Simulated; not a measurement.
# H8N4Na4, r2SCAN: a self-consistent calculation at fixed positions

Program: an electronic-structure code (development build), plane waves with its own PAW datasets. The cell matches entry 1527862 of the Crystallography Open Database, at 0.980 times its volume per atom.

## Input

Lengths are in Å, energies in eV and positions fractional. Keys for the starting density, mixing and convergence are left out.

```yaml
crystal:
  lattice:
    - [-4.444874, 0.0, 4.003814]
    - [4.444874, 0.0, 4.003814]
    - [0.0, 5.193385, 4.003814]
  atoms:
    - { symbol: H, position: [0.332, 0.412, 0.886] }
    - { symbol: H, position: [0.298, 0.218, 0.114] }
    - { symbol: H, position: [0.588, 0.668, 0.114] }
    - { symbol: H, position: [0.782, 0.702, 0.886] }
    - { symbol: H, position: [0.418, 0.838, 0.614] }
    - { symbol: H, position: [0.452, 0.032, 0.386] }
    - { symbol: H, position: [0.162, 0.582, 0.386] }
    - { symbol: H, position: [0.968, 0.548, 0.614] }
    - { symbol: "N", position: [0.2365, 0.2365, 0.0] }
    - { symbol: "N", position: [0.7635, 0.7635, 0.0] }
    - { symbol: "N", position: [0.5135, 0.0135, 0.5] }
    - { symbol: "N", position: [0.9865, 0.4865, 0.5] }
    - { symbol: Na, position: [0.8548, 0.8548, 0.2904] }
    - { symbol: Na, position: [0.1452, 0.1452, 0.7096] }
    - { symbol: Na, position: [0.8952, 0.3952, 0.2096] }
    - { symbol: Na, position: [0.6048, 0.1048, 0.7904] }
kpoints:
  mp_grid: { grid: [4, 4, 4], shift: [0.0, 0.0, 0.0] }
magnetization:
  spin_polarized: false
scf:
  occupations: { method: fermi_dirac }
  lower_state_search: "off"
hamiltonian:
  pseudopotentials: { kind: paw }
  xc: r2scan
basis:
  ecutwfc: 500
```

## Result

- Free energy: -7626.1023 eV per cell, -476.6314 eV per atom (its zero depends on the PAW datasets)
- Energy extrapolated to zero smearing: -7626.1023 eV per cell
- Valence electrons: 64
- k-points at the start of the run: 18
- Spin: not polarised

Electrons near each atom are the smooth valence density's integral over a sphere (radii in Å: H 0.66, N 1.02, Na 1.40). The spheres may overlap, only waves up to 11 Å⁻¹ are summed, and the values aren't ionic charges.

| Atom | Electrons |
|---|---|
| H 1 | 1.15 |
| H 2 | 1.15 |
| H 3 | 1.15 |
| H 4 | 1.15 |
| H 5 | 1.15 |
| H 6 | 1.15 |
| H 7 | 1.15 |
| H 8 | 1.15 |
| N 9 | 5.45 |
| N 10 | 5.45 |
| N 11 | 5.45 |
| N 12 | 5.45 |
| Na 13 | 8.38 |
| Na 14 | 8.38 |
| Na 15 | 8.38 |
| Na 16 | 8.38 |

Long-wave Fourier components of the smooth valence density, as its integral over the cell times exp(-iG·r), in electrons:

| h k l | d, Å | Re | Im |
|---|---|---|---|
| 0 1 0 | 5.163 | 9.17 | -9.17 |
| 0 1 1 | 5.163 | 9.17 | 9.17 |
| 1 0 0 | 5.163 | 9.17 | 9.17 |
| 1 0 1 | 5.163 | 9.17 | -9.17 |
| 1 -1 1 | 3.377 | 12.3 | 0.00 |
| 1 -1 -1 | 3.377 | 12.3 | 0.00 |
| 1 1 0 | 3.171 | -24.5 | 0.00 |
| 1 1 2 | 3.171 | -24.5 | 0.00 |
| 0 1 2 | 2.993 | -11.7 | 11.7 |
| 0 1 -1 | 2.993 | -11.7 | -11.7 |
| 1 0 2 | 2.993 | -11.7 | -11.7 |
| 1 0 -1 | 2.993 | -11.7 | 11.7 |
| 0 2 1 | 2.975 | 9.82 | 0.00 |
| 2 0 1 | 2.975 | 9.82 | 0.00 |

This state isn't known to be the ground state.
